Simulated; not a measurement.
# Pd3Gd3Ni3, r2SCAN: a self-consistent calculation at fixed positions

Program: an electronic-structure code (development build), plane waves with its own PAW datasets. The cell is a known structure type with other elements put in, at an estimated volume. It was generated, and needn't be a real material.

## Input

Lengths are in Å, energies in eV and positions fractional. Keys for the starting density, mixing and convergence are left out.

```yaml
crystal:
  lattice:
    - [7.31086039, 0.0, 0.0]
    - [-3.65543019, 6.33139372, 0.0]
    - [0.0, 0.0, 3.9385658]
  atoms:
    - { symbol: Pd, position: [0.3333, 0.6667, 0.5], spin: 1.0 }
    - { symbol: Pd, position: [0.6667, 0.3333, 0.5], spin: 1.0 }
    - { symbol: Gd, position: [0.41365, 0.0, 0.0], spin: 7.0 }
    - { symbol: Gd, position: [0.58635, 0.58635, 0.0], spin: 7.0 }
    - { symbol: Gd, position: [0.0, 0.41365, 0.0], spin: 7.0 }
    - { symbol: Pd, position: [0.0, 0.0, 0.0], spin: 1.0 }
    - { symbol: Ni, position: [0.7574, 0.0, 0.5], spin: 2.0 }
    - { symbol: Ni, position: [0.2426, 0.2426, 0.5], spin: 2.0 }
    - { symbol: Ni, position: [0.0, 0.7574, 0.5], spin: 2.0 }
kpoints:
  mp_grid: { grid: [3, 3, 5], shift: [0.0, 0.0, 0.0] }
magnetization:
  spin_polarized: true
scf:
  occupations: { method: fermi_dirac }
hamiltonian:
  pseudopotentials: { kind: paw }
  xc: r2scan
basis:
  ecutwfc: 500
```

## Result

- Free energy: -66535.3960 eV per cell, -7392.8218 eV per atom (its zero depends on the PAW datasets)
- Energy extrapolated to zero smearing: -66535.2766 eV per cell
- Valence electrons: 162
- k-points at the start of the run: 12
- Spin: collinear
- Total spin moment of the cell: about 20.8 μB

Electrons near each atom are the smooth valence density's integral over a sphere (radii in Å: Pd 1.40, Gd 1.40, Ni 1.38). The spheres may overlap, only waves up to 11 Å⁻¹ are summed, and the values aren't ionic charges. The spin moments are the program's own, from other spheres that don't overlap.

| Atom | Electrons | Spin moment, μB |
|---|---|---|
| Pd 1 | 17.39 | -0.03 |
| Pd 2 | 17.39 | -0.03 |
| Gd 3 | 15.66 | 7.11 |
| Gd 4 | 15.66 | 7.11 |
| Gd 5 | 15.66 | 7.11 |
| Pd 6 | 17.38 | -0.07 |
| Ni 7 | 17.36 | -0.45 |
| Ni 8 | 17.36 | -0.45 |
| Ni 9 | 17.36 | -0.45 |

Long-wave Fourier components of the smooth valence density, as its integral over the cell times exp(-iG·r), in electrons:

| h k l | d, Å | Re | Im |
|---|---|---|---|
| 0 1 0 | 6.331 | 7.37 | 0.00 |
| 1 0 0 | 6.331 | 7.37 | 0.00 |
| 1 -1 0 | 6.331 | 7.35 | 0.00 |
| 0 0 1 | 3.939 | -21.8 | 0.00 |
| 1 1 0 | 3.655 | 11.6 | 5.23 |
| 1 -2 0 | 3.655 | 11.6 | 5.23 |
| 2 -1 0 | 3.655 | 11.6 | -5.23 |
| 0 1 1 | 3.344 | 1.68 | 0.00 |
| 0 1 -1 | 3.344 | 1.68 | 0.00 |
| 1 0 1 | 3.344 | 1.68 | 0.00 |
| 1 0 -1 | 3.344 | 1.68 | 0.00 |
| 1 -1 1 | 3.344 | 1.69 | 0.00 |
| 1 -1 -1 | 3.344 | 1.69 | 0.00 |
| 0 2 0 | 3.166 | 7.08 | 0.00 |

This state isn't known to be the ground state.
